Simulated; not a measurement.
# Ca2IP, PBEsol: a self-consistent calculation at fixed positions

Program: an electronic-structure code (development build), plane waves with its own PAW datasets. The cell matches entry 1538036 of the Crystallography Open Database, at 1.014 times its volume per atom.

## Input

Lengths are in Å, energies in eV and positions fractional. Keys for the starting density, mixing and convergence are left out.

```yaml
crystal:
  lattice:
    - [4.329806, 0.0, 0.0]
    - [-2.164903, 3.749722, 0.0]
    - [-2.164903, 1.249907, 7.43066]
  atoms:
    - { symbol: Ca, position: [0.2297, 0.7703, 0.6891] }
    - { symbol: Ca, position: [0.7703, 0.2297, 0.3109] }
    - { symbol: I, position: [0.0, 0.0, 0.0] }
    - { symbol: P, position: [0.5, 0.5, 0.5] }
kpoints:
  mp_grid: { grid: [5, 5, 3], shift: [0.0, 0.0, 0.0] }
magnetization:
  spin_polarized: false
scf:
  occupations: { method: gaussian, width: 0.1528 }
  lower_state_search: "off"
hamiltonian:
  pseudopotentials: { kind: paw }
  xc: pbesol
basis:
  ecutwfc: 420
```

## Result

- Free energy: -11765.5018 eV per cell, -2941.3754 eV per atom (its zero depends on the PAW datasets)
- Energy extrapolated to zero smearing: -11765.5018 eV per cell
- Valence electrons: 42
- k-points at the start of the run: 24
- Spin: not polarised

Electrons near each atom are the smooth valence density's integral over a sphere (radii in Å: Ca 1.40, I 1.40, P 1.39). The spheres may overlap, only waves up to 11 Å⁻¹ are summed, and the values aren't ionic charges.

| Atom | Electrons |
|---|---|
| Ca 1 | 8.43 |
| Ca 2 | 8.43 |
| I 3 | 15.13 |
| P 4 | 4.50 |

Long-wave Fourier components of the smooth valence density, as its integral over the cell times exp(-iG·r), in electrons:

| h k l | d, Å | Re | Im |
|---|---|---|---|
| 0 0 1 | 7.431 | 4.36 | 0.00 |
| 0 0 2 | 3.715 | 5.28 | 0.00 |
| 0 1 0 | 3.698 | 10.8 | 0.00 |
| 1 0 0 | 3.698 | 10.8 | 0.00 |
| 1 -1 -1 | 3.698 | 10.8 | 0.00 |
| 0 1 1 | 3.554 | 1.86 | 0.00 |
| 1 0 -1 | 3.554 | 1.86 | 0.00 |
| 1 -1 0 | 3.554 | 1.86 | 0.00 |
| 0 1 -1 | 3.111 | 22.5 | 0.00 |
| 1 0 1 | 3.111 | 22.5 | 0.00 |
| 1 -1 -2 | 3.111 | 22.5 | 0.00 |
| 0 1 2 | 2.870 | 14.6 | 0.00 |
| 1 0 -2 | 2.870 | 14.6 | 0.00 |
| 1 -1 1 | 2.870 | 14.6 | 0.00 |

This state isn't known to be the ground state.
